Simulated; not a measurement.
# CY2, r2SCAN: a self-consistent calculation at fixed positions

Program: an electronic-structure code (development build), plane waves with its own PAW datasets. The cell is a slab in vacuum. It was generated, and needn't be a real material.

## Input

Lengths are in Å, energies in eV and positions fractional. Keys for the starting density, mixing and convergence are left out.

```yaml
crystal:
  lattice:
    - [6.32756, 0.0, 0.0]
    - [-1.004925, 3.482087, 0.0]
    - [0.0, 0.0, 19.39283691]
  atoms:
    - { symbol: C, position: [0.986468, 0.069572, 0.43830617] }
    - { symbol: "Y", position: [0.736773, 0.449994, 0.47842894] }
    - { symbol: "Y", position: [0.148186, 0.136259, 0.56169383] }
kpoints:
  mp_grid: { grid: [3, 5, 1], shift: [0.0, 0.0, 0.0] }
magnetization:
  spin_polarized: false
scf:
  occupations: { method: fermi_dirac }
  lower_state_search: "off"
hamiltonian:
  pseudopotentials: { kind: paw }
  xc: r2scan
efield:
  axis: 3
  dipole_correction: true
basis:
  ecutwfc: 500
```

## Result

- Free energy: -7965.9119 eV per cell, -2655.3040 eV per atom (its zero depends on the PAW datasets)
- Energy extrapolated to zero smearing: -7965.8308 eV per cell
- Valence electrons: 26
- k-points at the start of the run: 8
- Spin: not polarised

Electrons near each atom are the smooth valence density's integral over a sphere (radii in Å: C 1.06, Y 1.40). The spheres may overlap, only waves up to 11 Å⁻¹ are summed, and the values aren't ionic charges.

| Atom | Electrons |
|---|---|
| C 1 | 3.30 |
| Y 2 | 8.79 |
| Y 3 | 8.76 |

Long-wave Fourier components of the smooth valence density, as its integral over the cell times exp(-iG·r), in electrons:

| h k l | d, Å | Re | Im |
|---|---|---|---|
| 0 0 1 | 19.393 | -24.2 | 1.04 |
| 0 0 2 | 9.696 | 19.5 | -1.57 |
| 0 0 3 | 6.464 | -13.3 | 1.38 |
| 1 0 0 | 6.079 | 8.35 | 2.05 |
| 1 0 1 | 5.801 | -3.86 | -1.88 |
| 1 0 -1 | 5.801 | -11.3 | -2.90 |
| 1 0 2 | 5.151 | -1.24 | 2.38 |
| 1 0 -2 | 5.151 | 12.1 | 4.21 |
| 0 0 4 | 4.848 | 7.05 | -0.58 |
| 1 0 3 | 4.429 | 5.84 | -3.30 |
| 1 0 -3 | 4.429 | -11.0 | -5.60 |
| 0 0 5 | 3.879 | -1.88 | -0.58 |
| 1 0 4 | 3.791 | -9.09 | 4.30 |
| 1 0 -4 | 3.791 | 8.65 | 6.71 |

This state isn't known to be the ground state.
